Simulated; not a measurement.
# FeSnAg2S4, r2SCAN +U: a self-consistent calculation at fixed positions

Program: an electronic-structure code (development build), plane waves with its own PAW datasets. The cell is a slab in vacuum. It was generated, and needn't be a real material.

## Input

Lengths are in Å, energies in eV and positions fractional. Keys for the starting density, mixing and convergence are left out.

```yaml
crystal:
  lattice:
    - [5.789665, 0.0, 0.0]
    - [0.213931, 5.698442, 0.0]
    - [0.0, 0.0, 21.25473453]
  atoms:
    - { symbol: Fe, position: [0.323187, 0.314487, 0.50997215] }
    - { symbol: Sn, position: [0.82074, 0.803928, 0.51865935] }
    - { symbol: Ag, position: [0.262882, 0.827956, 0.3999109] }
    - { symbol: Ag, position: [0.82901, 0.287863, 0.40850286] }
    - { symbol: S, position: [0.55803, 0.490557, 0.44898955] }
    - { symbol: S, position: [0.078544, 0.567002, 0.6000891] }
    - { symbol: S, position: [0.066223, 0.070966, 0.4626253] }
    - { symbol: S, position: [0.573716, 0.099848, 0.58695849] }
kpoints:
  mp_grid: { grid: [3, 3, 1], shift: [0.5, 0.5, 0.0] }
magnetization:
  spin_polarized: false
scf:
  occupations: { method: fermi_dirac }
  lower_state_search: "off"
hamiltonian:
  pseudopotentials: { kind: paw }
  xc: r2scan
  hubbard:
    projectors: all-electron-ortho-atomic
    sites: [{ species: Fe, l: d, u_eff: 4.65 }]
efield:
  axis: 3
  dipole_correction: true
basis:
  ecutwfc: 500
```

## Result

- Free energy: -29348.3677 eV per cell, -3668.5460 eV per atom (its zero depends on the PAW datasets)
- Energy extrapolated to zero smearing: -29348.3292 eV per cell
- Valence electrons: 92
- k-points at the start of the run: 5
- Spin: not polarised

Electrons near each atom are the smooth valence density's integral over a sphere (radii in Å: Fe 1.40, Sn 1.40, Ag 1.40, S 1.32). The spheres may overlap, only waves up to 11 Å⁻¹ are summed, and the values aren't ionic charges.

| Atom | Electrons |
|---|---|
| Fe 1 | 15.38 |
| Sn 2 | 12.07 |
| Ag 3 | 18.07 |
| Ag 4 | 18.51 |
| S 5 | 5.66 |
| S 6 | 5.01 |
| S 7 | 5.82 |
| S 8 | 5.07 |

Eigenvalues of the Hubbard occupation matrices (for one spin):

- Fe 1 3d: 0.12 0.20 0.97 0.98 0.98

Long-wave Fourier components of the smooth valence density, as its integral over the cell times exp(-iG·r), in electrons:

| h k l | d, Å | Re | Im |
|---|---|---|---|
| 0 0 1 | 21.255 | -81.7 | -15.2 |
| 0 0 2 | 10.627 | 55.1 | 24.5 |
| 0 0 3 | 7.085 | -22.9 | -24.3 |
| 1 0 0 | 5.786 | 5.04 | -4.63 |
| 0 1 0 | 5.698 | 1.20 | -6.93 |
| 1 0 1 | 5.582 | -5.78 | 1.15 |
| 1 0 -1 | 5.582 | -1.94 | 6.44 |
| 0 1 1 | 5.504 | -1.60 | 4.69 |
| 0 1 -1 | 5.504 | 0.22 | 9.42 |
| 0 0 4 | 5.314 | -3.05 | 15.0 |
| 1 0 2 | 5.081 | 3.62 | 2.67 |
| 1 0 -2 | 5.081 | -1.92 | -6.41 |
| 0 1 2 | 5.022 | 1.45 | -3.82 |
| 0 1 -2 | 5.022 | -2.72 | -10.5 |

This state isn't known to be the ground state.
